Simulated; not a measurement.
# Ni2LaSi2, a composed functional: a self-consistent calculation at fixed positions

Program: an electronic-structure code (development build), plane waves with its own PAW datasets. The cell is strained, with displaced atoms. It was generated, and needn't be a real material.

## Input

Lengths are in Å, energies in eV and positions fractional. Keys for the starting density, mixing and convergence are left out.

```yaml
crystal:
  lattice:
    - [-0.011824, 4.149103, 0.016748]
    - [4.165921, -0.011824, -0.036027]
    - [2.119626, 2.048846, -4.882446]
  atoms:
    - { symbol: Ni, position: [0.72719, 0.255938, 0.513458] }
    - { symbol: Ni, position: [0.226819, 0.740963, 0.505785] }
    - { symbol: La, position: [0.978874, 0.983074, 0.02137] }
    - { symbol: Si, position: [0.373491, 0.380552, 0.247085] }
    - { symbol: Si, position: [0.621044, 0.614075, 0.757455] }
kpoints:
  mp_grid: { grid: [5, 5, 4], shift: [0.0, 0.5, 0.0] }
magnetization:
  spin_polarized: false
scf:
  occupations: { method: fermi_dirac }
  lower_state_search: "off"
hamiltonian:
  pseudopotentials: { kind: paw }
  xc: { exchange: b88, correlation: vwn5 }
basis:
  ecutwfc: 420
```

## Result

- Free energy: -19406.4391 eV per cell, -3881.2878 eV per atom (its zero depends on the PAW datasets)
- Energy extrapolated to zero smearing: -19406.3748 eV per cell
- Valence electrons: 55
- k-points at the start of the run: 51
- Spin: not polarised

Electrons near each atom are the smooth valence density's integral over a sphere (radii in Å: Ni 1.38, La 1.40, Si 1.40). The spheres may overlap, only waves up to 11 Å⁻¹ are summed, and the values aren't ionic charges.

| Atom | Electrons |
|---|---|
| Ni 1 | 17.79 |
| Ni 2 | 17.79 |
| La 3 | 8.33 |
| Si 4 | 3.64 |
| Si 5 | 3.65 |

Long-wave Fourier components of the smooth valence density, as its integral over the cell times exp(-iG·r), in electrons:

| h k l | d, Å | Re | Im |
|---|---|---|---|
| 0 0 1 | 4.872 | -24.7 | 0.96 |
| 0 1 1 | 3.854 | 5.25 | -0.27 |
| 1 0 0 | 3.828 | 2.99 | 0.72 |
| 1 0 1 | 3.806 | 2.18 | -0.08 |
| 0 1 0 | 3.806 | 1.42 | 0.55 |
| 1 -1 0 | 2.948 | -20.9 | -3.57 |
| 1 1 1 | 2.931 | -21.0 | -2.10 |
| 0 1 2 | 2.583 | 1.50 | -0.22 |
| 1 0 -1 | 2.568 | 4.30 | 0.92 |
| 1 0 2 | 2.548 | 4.94 | -0.38 |
| 1 -1 -1 | 2.542 | 27.3 | 5.31 |
| 0 1 -1 | 2.540 | 4.15 | 0.75 |
| 1 1 2 | 2.519 | 27.6 | 0.75 |
| 1 1 0 | 2.505 | 27.2 | 4.46 |

This state isn't known to be the ground state.
